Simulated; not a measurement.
# TeNi3O6, a composed functional: a self-consistent calculation at fixed positions

Program: an electronic-structure code (development build), plane waves with its own PAW datasets. The cell is strained, with displaced atoms. It was generated, and needn't be a real material.

## Input

Lengths are in Å, energies in eV and positions fractional. Keys for the starting density, mixing and convergence are left out.

```yaml
crystal:
  lattice:
    - [2.660899, 4.585365, 0.015143]
    - [-2.576146, 4.536433, -0.041625]
    - [-2.553404, 1.482097, 4.583225]
  atoms:
    - { symbol: Te, position: [0.70493, 0.582938, 0.125187] }
    - { symbol: Ni, position: [0.502498, 0.979604, 0.521144] }
    - { symbol: Ni, position: [0.211336, 0.561096, 0.644827] }
    - { symbol: Ni, position: [0.009611, 0.980612, 0.037927] }
    - { symbol: O, position: [0.907419, 0.473581, 0.857405] }
    - { symbol: O, position: [0.615036, 0.066618, 0.852141] }
    - { symbol: O, position: [0.326492, 0.762043, 0.850374] }
    - { symbol: O, position: [0.442616, 0.74085, 0.340918] }
    - { symbol: O, position: [0.811086, 0.100576, 0.336256] }
    - { symbol: O, position: [0.090958, 0.469065, 0.345114] }
kpoints:
  mp_grid: { grid: [4, 5, 4], shift: [0.5, 0.0, 0.0] }
magnetization:
  spin_polarized: false
scf:
  occupations: { method: fermi_dirac }
  lower_state_search: "off"
hamiltonian:
  pseudopotentials: { kind: paw }
  xc: { exchange: { slater: 0.58, b88: 0.42 }, correlation: lda }
basis:
  ecutwfc: 420
```

## Result

- Free energy: -27753.5392 eV per cell, -2775.3539 eV per atom (its zero depends on the PAW datasets)
- Energy extrapolated to zero smearing: -27753.3546 eV per cell
- Valence electrons: 106
- k-points at the start of the run: 40
- Spin: not polarised

Electrons near each atom are the smooth valence density's integral over a sphere (radii in Å: Te 1.40, Ni 1.38, O 0.95). The spheres may overlap, only waves up to 11 Å⁻¹ are summed, and the values aren't ionic charges.

| Atom | Electrons |
|---|---|
| Te 1 | 14.99 |
| Ni 2 | 17.56 |
| Ni 3 | 17.46 |
| Ni 4 | 17.63 |
| O 5 | 5.69 |
| O 6 | 5.63 |
| O 7 | 5.65 |
| O 8 | 5.69 |
| O 9 | 5.66 |
| O 10 | 5.64 |

Long-wave Fourier components of the smooth valence density, as its integral over the cell times exp(-iG·r), in electrons:

| h k l | d, Å | Re | Im |
|---|---|---|---|
| 0 0 1 | 4.615 | -0.36 | 1.51 |
| 1 0 0 | 4.367 | -0.11 | -2.54 |
| 1 1 0 | 4.339 | -0.39 | 1.46 |
| 0 1 1 | 4.256 | 0.89 | -3.69 |
| 0 1 0 | 3.814 | 5.13 | 17.8 |
| 1 1 1 | 3.797 | 6.66 | -19.3 |
| 1 0 -1 | 3.790 | 5.43 | 19.4 |
| 1 0 1 | 2.783 | 35.2 | 10.6 |
| 1 1 -1 | 2.765 | 36.1 | -8.14 |
| 0 1 2 | 2.716 | 33.8 | 9.36 |
| 2 1 0 | 2.651 | 34.7 | 3.25 |
| 1 -1 -1 | 2.618 | 34.1 | -0.08 |
| 1 2 1 | 2.608 | 34.8 | 2.51 |
| 0 1 -1 | 2.382 | 3.94 | 4.88 |

This state isn't known to be the ground state.
